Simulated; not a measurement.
# Co2P2, PBE: a self-consistent calculation at fixed positions

Program: an electronic-structure code (development build), plane waves with its own PAW datasets. The cell is a known structure type with other elements put in, at an estimated volume. It was generated, and needn't be a real material.

## Input

Lengths are in Å, energies in eV and positions fractional. Keys for the starting density, mixing and convergence are left out.

```yaml
crystal:
  lattice:
    - [5.00049647, 2.50024824, 2.50024824]
    - [2.50024824, 5.00049647, 2.50024824]
    - [2.50024824, 2.50024824, 5.00049647]
  atoms:
    - { symbol: Co, position: [0.0, 0.0, 0.0], spin: 3.0 }
    - { symbol: Co, position: [0.5, 0.5, 0.5], spin: 3.0 }
    - { symbol: P, position: [0.25, 0.25, 0.25] }
    - { symbol: P, position: [0.75, 0.75, 0.75] }
kpoints:
  mp_grid: { grid: [6, 6, 6], shift: [0.0, 0.0, 0.0] }
magnetization:
  spin_polarized: true
scf:
  occupations: { method: fermi_dirac }
hamiltonian:
  pseudopotentials: { kind: paw }
  xc: pbe
basis:
  ecutwfc: 420
```

## Result

- Free energy: -11762.7906 eV per cell, -2940.6976 eV per atom (its zero depends on the PAW datasets)
- Energy extrapolated to zero smearing: -11762.6864 eV per cell
- Valence electrons: 44
- k-points at the start of the run: 32
- Spin: collinear
- Total spin moment of the cell: about 2.1 μB

Electrons near each atom are the smooth valence density's integral over a sphere (radii in Å: Co 1.39, P 1.39). The spheres may overlap, only waves up to 11 Å⁻¹ are summed, and the values aren't ionic charges. The spin moments are the program's own, from other spheres that don't overlap.

| Atom | Electrons | Spin moment, μB |
|---|---|---|
| Co 1 | 16.52 | 1.02 |
| Co 2 | 16.52 | 1.02 |
| P 3 | 4.42 | 0.00 |
| P 4 | 4.42 | 0.00 |

Long-wave Fourier components of the smooth valence density, as its integral over the cell times exp(-iG·r), in electrons:

| h k l | d, Å | Re | Im |
|---|---|---|---|
| 2 2 2 | 2.887 | 21.5 | 0.00 |
| 0 1 1 | 2.887 | 21.5 | 0.00 |
| 1 0 1 | 2.887 | 21.5 | 0.00 |
| 1 1 0 | 2.887 | 21.5 | 0.00 |
| 1 1 2 | 2.500 | 24.5 | 0.00 |
| 1 2 1 | 2.500 | 24.5 | 0.00 |
| 2 1 1 | 2.500 | 24.5 | 0.00 |
| 2 3 3 | 1.768 | 17.1 | 0.00 |
| 3 2 3 | 1.768 | 17.1 | 0.00 |
| 3 3 2 | 1.768 | 17.1 | 0.00 |
| 0 1 -1 | 1.768 | 17.1 | 0.00 |
| 1 0 -1 | 1.768 | 17.1 | 0.00 |
| 1 -1 0 | 1.768 | 17.1 | 0.00 |
| 3 3 4 | 1.508 | 14.7 | 0.00 |

This state isn't known to be the ground state.
